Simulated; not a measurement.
# C3NOH5, PBE: a self-consistent calculation at fixed positions

Program: an electronic-structure code (development build), plane waves with its own PAW datasets. The system is an isolated atom, molecule or cluster in a periodic box.

## Input

Lengths are in Å, energies in eV and positions fractional. Keys for the starting density, mixing and convergence are left out.

```yaml
crystal:
  lattice:
    - [12.133709, 0.0, 0.0]
    - [0.0, 12.002636, 0.0]
    - [0.0, 0.0, 11.587569]
  atoms:
    - { symbol: C, position: [0.454391389, 0.531532988, 0.434166288] }
    - { symbol: "N", position: [0.355924908, 0.476767068, 0.484456148] }
    - { symbol: O, position: [0.393125873, 0.386908147, 0.544908519] }
    - { symbol: C, position: [0.532878819, 0.583570836, 0.494384117] }
    - { symbol: C, position: [0.599419995, 0.634366873, 0.564993729] }
    - { symbol: H, position: [0.46692669, 0.526136986, 0.344837462] }
    - { symbol: H, position: [0.329316281, 0.537906491, 0.5440076] }
    - { symbol: H, position: [0.399421792, 0.332912527, 0.482720478] }
    - { symbol: H, position: [0.584559566, 0.63787577, 0.655162538] }
    - { symbol: H, position: [0.670683719, 0.667087473, 0.529134343] }
kpoints:
  mp_grid: { grid: [1, 1, 1], shift: [0.0, 0.0, 0.0] }
magnetization:
  spin_polarized: false
scf:
  occupations: { method: fermi_dirac }
  lower_state_search: "off"
hamiltonian:
  pseudopotentials: { kind: paw }
  xc: pbe
basis:
  ecutwfc: 420
```

## Result

- Free energy: -1777.1707 eV per cell, -177.7171 eV per atom (its zero depends on the PAW datasets)
- Energy extrapolated to zero smearing: -1777.0690 eV per cell
- Valence electrons: 28
- k-points at the start of the run: 1
- Spin: not polarised

Electrons near each atom are the smooth valence density's integral over a sphere (radii in Å: C 1.06, N 1.02, O 0.95, H 0.66). The spheres may overlap, only waves up to 11 Å⁻¹ are summed, and the values aren't ionic charges.

| Atom | Electrons |
|---|---|
| C 1 | 4.73 |
| N 2 | 5.52 |
| O 3 | 6.00 |
| C 4 | 4.51 |
| C 5 | 4.75 |
| H 6 | 0.91 |
| H 7 | 0.90 |
| H 8 | 1.05 |
| H 9 | 0.87 |
| H 10 | 0.91 |

Long-wave Fourier components of the smooth valence density, as its integral over the cell times exp(-iG·r), in electrons:

| h k l | d, Å | Re | Im |
|---|---|---|---|
| 1 0 0 | 12.134 | -21.7 | -5.80 |
| 0 1 0 | 12.003 | -22.5 | 2.12 |
| 0 0 1 | 11.588 | -25.3 | 1.37 |
| 1 1 0 | 8.533 | 11.4 | 3.78 |
| 1 -1 0 | 8.533 | 23.4 | 7.95 |
| 1 0 1 | 8.380 | 18.3 | 4.97 |
| 1 0 -1 | 8.380 | 20.7 | 6.36 |
| 0 1 1 | 8.336 | 19.9 | -1.67 |
| 0 1 -1 | 8.336 | 20.7 | -1.35 |
| 1 1 1 | 6.871 | -9.08 | -5.99 |
| 1 1 -1 | 6.871 | -11.3 | -2.17 |
| 1 -1 1 | 6.871 | -20.5 | -5.69 |
| 1 -1 -1 | 6.871 | -21.8 | -8.68 |
| 2 0 0 | 6.067 | 7.93 | 7.21 |

This state isn't known to be the ground state.
